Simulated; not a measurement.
# TmP, PBE: a self-consistent calculation at fixed positions

Program: an electronic-structure code (development build), plane waves with its own PAW datasets. The cell is a known structure type with other elements put in, at an estimated volume. It was generated, and needn't be a real material.

## Input

Lengths are in Å, energies in eV and positions fractional. Keys for the starting density, mixing and convergence are left out.

```yaml
crystal:
  lattice:
    - [0.0, 2.746469, 2.746469]
    - [2.746469, 0.0, 2.746469]
    - [2.746469, 2.746469, 0.0]
  atoms:
    - { symbol: Tm, position: [0.0, 0.0, 0.0] }
    - { symbol: P, position: [0.5, 0.5, 0.5] }
kpoints:
  mp_grid: { grid: [6, 6, 6], shift: [0.0, 0.0, 0.0] }
magnetization:
  spin_polarized: false
scf:
  occupations: { method: fermi_dirac }
  lower_state_search: "off"
hamiltonian:
  pseudopotentials: { kind: paw }
  xc: pbe
basis:
  ecutwfc: 420
```

## Result

- Free energy: -13669.5942 eV per cell, -6834.7971 eV per atom (its zero depends on the PAW datasets)
- Energy extrapolated to zero smearing: -13669.4187 eV per cell
- Valence electrons: 28
- k-points at the start of the run: 16
- Spin: not polarised

Electrons near each atom are the smooth valence density's integral over a sphere (radii in Å: Tm 1.40, P 1.39). The spheres may overlap, only waves up to 11 Å⁻¹ are summed, and the values aren't ionic charges.

| Atom | Electrons |
|---|---|
| Tm 1 | 20.99 |
| P 2 | 4.63 |

Long-wave Fourier components of the smooth valence density, as its integral over the cell times exp(-iG·r), in electrons:

| h k l | d, Å | Re | Im |
|---|---|---|---|
| 1 1 1 | 3.171 | 14.2 | 0.00 |
| 0 0 1 | 3.171 | 14.2 | 0.00 |
| 0 1 0 | 3.171 | 14.2 | 0.00 |
| 1 0 0 | 3.171 | 14.2 | 0.00 |
| 0 1 1 | 2.747 | 16.4 | 0.00 |
| 1 0 1 | 2.747 | 16.4 | 0.00 |
| 1 1 0 | 2.747 | 16.4 | 0.00 |
| 1 2 1 | 1.942 | 11.4 | 0.00 |
| 2 1 1 | 1.942 | 11.4 | 0.00 |
| 0 1 -1 | 1.942 | 11.4 | 0.00 |
| 1 0 -1 | 1.942 | 11.4 | 0.00 |
| 1 1 2 | 1.942 | 11.4 | 0.00 |
| 1 -1 0 | 1.942 | 11.4 | 0.00 |
| 0 1 2 | 1.656 | 9.47 | 0.00 |

This state isn't known to be the ground state.
